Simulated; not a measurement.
# RhF3, PBEsol +U with spin-orbit coupling: a self-consistent calculation at fixed positions

Program: an electronic-structure code (development build), plane waves with its own PAW datasets. The cell is a known structure type with other elements put in, at an estimated volume. It was generated, and needn't be a real material.

## Input

Lengths are in Å, energies in eV and positions fractional. Keys for the starting density, mixing and convergence are left out.

```yaml
crystal:
  lattice:
    - [3.96918203, 0.0, 0.0]
    - [0.0, 3.96918203, 0.0]
    - [0.0, 0.0, 3.96918203]
  atoms:
    - { symbol: Rh, position: [0.0, 0.0, 0.0] }
    - { symbol: F, position: [0.5, 0.0, 0.0] }
    - { symbol: F, position: [0.0, 0.5, 0.0] }
    - { symbol: F, position: [0.0, 0.0, 0.5] }
kpoints:
  mp_grid: { grid: [5, 5, 5], shift: [0.5, 0.5, 0.5] }
magnetization:
  noncollinear: true
  spin_orbit: true
scf:
  occupations: { method: fermi_dirac, width: 0.0387 }
hamiltonian:
  pseudopotentials: { kind: paw_fr }
  xc: pbesol
  hubbard:
    projectors: all-electron-ortho-atomic
    sites: [{ species: Rh, l: d, u: 4.23, j: 0.81 }]
basis:
  ecutwfc: 420
```

## Result

- Free energy: -8737.0321 eV per cell, -2184.2580 eV per atom (its zero depends on the PAW datasets)
- Energy extrapolated to zero smearing: -8737.0321 eV per cell
- Valence electrons: 38
- k-points at the start of the run: 10
- Spin: spinor wavefunctions, with every site's spin moment under 0.01 μB

Electrons near each atom are the smooth valence density's integral over a sphere (radii in Å: Rh 1.40, F 0.96). The spheres may overlap, only waves up to 11 Å⁻¹ are summed, and the values aren't ionic charges.

| Atom | Electrons |
|---|---|
| Rh 1 | 16.41 |
| F 2 | 6.72 |
| F 3 | 6.72 |
| F 4 | 6.72 |

Eigenvalues of the Hubbard occupation matrices (spin and orbital together):

- Rh 1 4d: 0.29 0.29 0.29 0.29 0.99 0.99 0.99 0.99 0.99 0.99

Long-wave Fourier components of the smooth valence density, as the integral over the cell of the density times exp(-iG·r), in electrons:

| h k l | d, Å | Re | Im |
|---|---|---|---|
| 0 0 1 | 3.969 | 18.5 | 0.00 |
| 0 1 0 | 3.969 | 18.5 | 0.00 |
| 1 0 0 | 3.969 | 18.5 | 0.00 |
| 0 1 1 | 2.807 | 4.61 | 0.00 |
| 0 1 -1 | 2.807 | 4.61 | 0.00 |
| 1 0 1 | 2.807 | 4.61 | 0.00 |
| 1 0 -1 | 2.807 | 4.61 | 0.00 |
| 1 1 0 | 2.807 | 4.61 | 0.00 |
| 1 -1 0 | 2.807 | 4.61 | 0.00 |
| 1 1 1 | 2.292 | -5.47 | 0.00 |
| 1 1 -1 | 2.292 | -5.47 | 0.00 |
| 1 -1 1 | 2.292 | -5.47 | 0.00 |
| 1 -1 -1 | 2.292 | -5.47 | 0.00 |
| 0 0 2 | 1.985 | 18.3 | 0.00 |

A later search on this cell and these settings reached a state 2.7 meV per atom lower, so the state above isn't the ground state.
